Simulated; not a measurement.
# O8Au6Te2, PBE: a self-consistent calculation at fixed positions

Program: an electronic-structure code (development build), plane waves with its own PAW datasets. The cell is a known structure type with other elements put in, at an estimated volume. It was generated, and needn't be a real material.

## Input

Lengths are in Å, energies in eV and positions fractional. Keys for the starting density, mixing and convergence are left out.

```yaml
crystal:
  lattice:
    - [6.227829, 0.0, 0.0]
    - [0.0, 6.227829, 0.0]
    - [0.0, 0.0, 6.227829]
  atoms:
    - { symbol: O, position: [0.35, 0.35, 0.35] }
    - { symbol: O, position: [0.85, 0.15, 0.15] }
    - { symbol: O, position: [0.65, 0.65, 0.35] }
    - { symbol: O, position: [0.15, 0.85, 0.15] }
    - { symbol: O, position: [0.35, 0.65, 0.65] }
    - { symbol: O, position: [0.85, 0.85, 0.85] }
    - { symbol: O, position: [0.65, 0.35, 0.65] }
    - { symbol: O, position: [0.15, 0.15, 0.85] }
    - { symbol: Au, position: [0.5, 0.25, 0.0] }
    - { symbol: Au, position: [0.75, 0.0, 0.5] }
    - { symbol: Au, position: [0.5, 0.75, 0.0] }
    - { symbol: Au, position: [0.25, 0.0, 0.5] }
    - { symbol: Au, position: [0.0, 0.5, 0.25] }
    - { symbol: Au, position: [0.0, 0.5, 0.75] }
    - { symbol: Te, position: [0.0, 0.0, 0.0] }
    - { symbol: Te, position: [0.5, 0.5, 0.5] }
kpoints:
  mp_grid: { grid: [3, 3, 3], shift: [0.5, 0.5, 0.5] }
magnetization:
  spin_polarized: false
scf:
  occupations: { method: fermi_dirac, width: 0.0392 }
  lower_state_search: "off"
hamiltonian:
  pseudopotentials: { kind: paw }
  xc: pbe
basis:
  ecutwfc: 420
```

## Result

- Free energy: -97361.5502 eV per cell, -6085.0969 eV per atom (its zero depends on the PAW datasets)
- Energy extrapolated to zero smearing: -97361.5323 eV per cell
- Valence electrons: 194
- k-points at the start of the run: 4
- Spin: not polarised

Electrons near each atom are the smooth valence density's integral over a sphere (radii in Å: O 0.95, Au 1.40, Te 1.40). The spheres may overlap, only waves up to 11 Å⁻¹ are summed, and the values aren't ionic charges.

| Atom | Electrons |
|---|---|
| O 1 | 5.97 |
| O 2 | 5.97 |
| O 3 | 5.97 |
| O 4 | 5.97 |
| O 5 | 5.97 |
| O 6 | 5.97 |
| O 7 | 5.97 |
| O 8 | 5.97 |
| Au 9 | 17.61 |
| Au 10 | 17.61 |
| Au 11 | 17.61 |
| Au 12 | 17.61 |
| Au 13 | 17.61 |
| Au 14 | 17.61 |
| Te 15 | 18.27 |
| Te 16 | 18.27 |

Long-wave Fourier components of the smooth valence density, as its integral over the cell times exp(-iG·r), in electrons:

| h k l | d, Å | Re | Im |
|---|---|---|---|
| 0 1 1 | 4.404 | 8.09 | 0.00 |
| 0 1 -1 | 4.404 | 8.09 | 0.00 |
| 1 0 1 | 4.404 | 8.09 | 0.00 |
| 1 0 -1 | 4.404 | 8.09 | 0.00 |
| 1 1 0 | 4.404 | 8.09 | 0.00 |
| 1 -1 0 | 4.404 | 8.09 | 0.00 |
| 0 0 2 | 3.114 | 32.1 | 0.00 |
| 0 2 0 | 3.114 | 32.1 | 0.00 |
| 2 0 0 | 3.114 | 32.1 | 0.00 |
| 0 1 2 | 2.785 | 43.9 | 0.00 |
| 0 1 -2 | 2.785 | 43.9 | 0.00 |
| 0 2 1 | 2.785 | -43.9 | 0.00 |
| 0 2 -1 | 2.785 | -43.9 | 0.00 |
| 1 0 2 | 2.785 | -43.9 | 0.00 |

This state isn't known to be the ground state.
